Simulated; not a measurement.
# Li4Zn2Ga2Se8, a composed functional: a self-consistent calculation at fixed positions

Program: an electronic-structure code (development build), plane waves with its own PAW datasets. The cell is a known structure type with other elements put in, at an estimated volume. It was generated, and needn't be a real material.

## Input

Lengths are in Å, energies in eV and positions fractional. Keys for the starting density, mixing and convergence are left out.

```yaml
crystal:
  lattice:
    - [6.58023, 0.0, 0.0]
    - [0.0, 6.920325, 0.0]
    - [-0.007146, 0.0, 8.193197]
  atoms:
    - { symbol: Li, position: [0.375, 0.159, 0.358] }
    - { symbol: Li, position: [0.875, 0.841, 0.858] }
    - { symbol: Li, position: [0.371, 0.6693, 0.092] }
    - { symbol: Li, position: [0.871, 0.3307, 0.592] }
    - { symbol: Zn, position: [0.36664, 0.67509, 0.61002] }
    - { symbol: Zn, position: [0.86664, 0.32491, 0.11002] }
    - { symbol: Ga, position: [0.86643, 0.82667, 0.35889] }
    - { symbol: Ga, position: [0.36643, 0.17333, 0.85889] }
    - { symbol: Se, position: [0.48956, 0.8181, 0.36109] }
    - { symbol: Se, position: [0.98956, 0.1819, 0.86109] }
    - { symbol: Se, position: [0.48933, 0.343, 0.61073] }
    - { symbol: Se, position: [0.98933, 0.657, 0.11073] }
    - { symbol: Se, position: [0.48955, 0.83501, 0.8544] }
    - { symbol: Se, position: [0.98955, 0.16499, 0.3544] }
    - { symbol: Se, position: [0.997, 0.67102, 0.60871] }
    - { symbol: Se, position: [0.497, 0.32898, 0.10871] }
kpoints:
  mp_grid: { grid: [3, 3, 3], shift: [0.5, 0.5, 0.5] }
magnetization:
  spin_polarized: false
scf:
  occupations: { method: gaussian, width: 0.0681 }
  lower_state_search: "off"
hamiltonian:
  pseudopotentials: { kind: paw }
  xc: { exchange: rpw86, correlation: pbe }
basis:
  ecutwfc: 420
```

## Result

- Free energy: -59181.5113 eV per cell, -3698.8445 eV per atom (its zero depends on the PAW datasets)
- Energy extrapolated to zero smearing: -59181.4997 eV per cell
- Valence electrons: 190
- k-points at the start of the run: 10
- Spin: not polarised

Electrons near each atom are the smooth valence density's integral over a sphere (radii in Å: Li 1.40, Zn 1.40, Ga 1.40, Se 1.40). The spheres may overlap, only waves up to 11 Å⁻¹ are summed, and the values aren't ionic charges.

| Atom | Electrons |
|---|---|
| Li 1 | 2.85 |
| Li 2 | 2.85 |
| Li 3 | 2.91 |
| Li 4 | 2.91 |
| Zn 5 | 11.40 |
| Zn 6 | 11.40 |
| Ga 7 | 12.02 |
| Ga 8 | 12.02 |
| Se 9 | 15.04 |
| Se 10 | 15.04 |
| Se 11 | 15.02 |
| Se 12 | 15.02 |
| Se 13 | 15.04 |
| Se 14 | 15.04 |
| Se 15 | 15.03 |
| Se 16 | 15.03 |

Long-wave Fourier components of the smooth valence density, as its integral over the cell times exp(-iG·r), in electrons:

| h k l | d, Å | Re | Im |
|---|---|---|---|
| 0 1 0 | 6.920 | -1.76 | 0.00 |
| 0 1 1 | 5.287 | 2.53 | -23.6 |
| 0 1 -1 | 5.287 | -2.53 | -23.6 |
| 1 0 -1 | 5.133 | -17.7 | 18.6 |
| 1 0 1 | 5.128 | 20.2 | -15.2 |
| 1 1 0 | 4.769 | 0.42 | -0.75 |
| 1 -1 0 | 4.769 | -0.42 | 0.75 |
| 1 1 -1 | 4.122 | -9.39 | -6.32 |
| 1 -1 -1 | 4.122 | -9.39 | -6.32 |
| 1 1 1 | 4.120 | -8.11 | -9.47 |
| 1 -1 1 | 4.120 | -8.11 | -9.47 |
| 0 0 2 | 4.097 | -0.96 | 1.22 |
| 0 1 2 | 3.525 | -14.1 | 66.6 |
| 0 1 -2 | 3.525 | -14.1 | -66.6 |

This state isn't known to be the ground state.
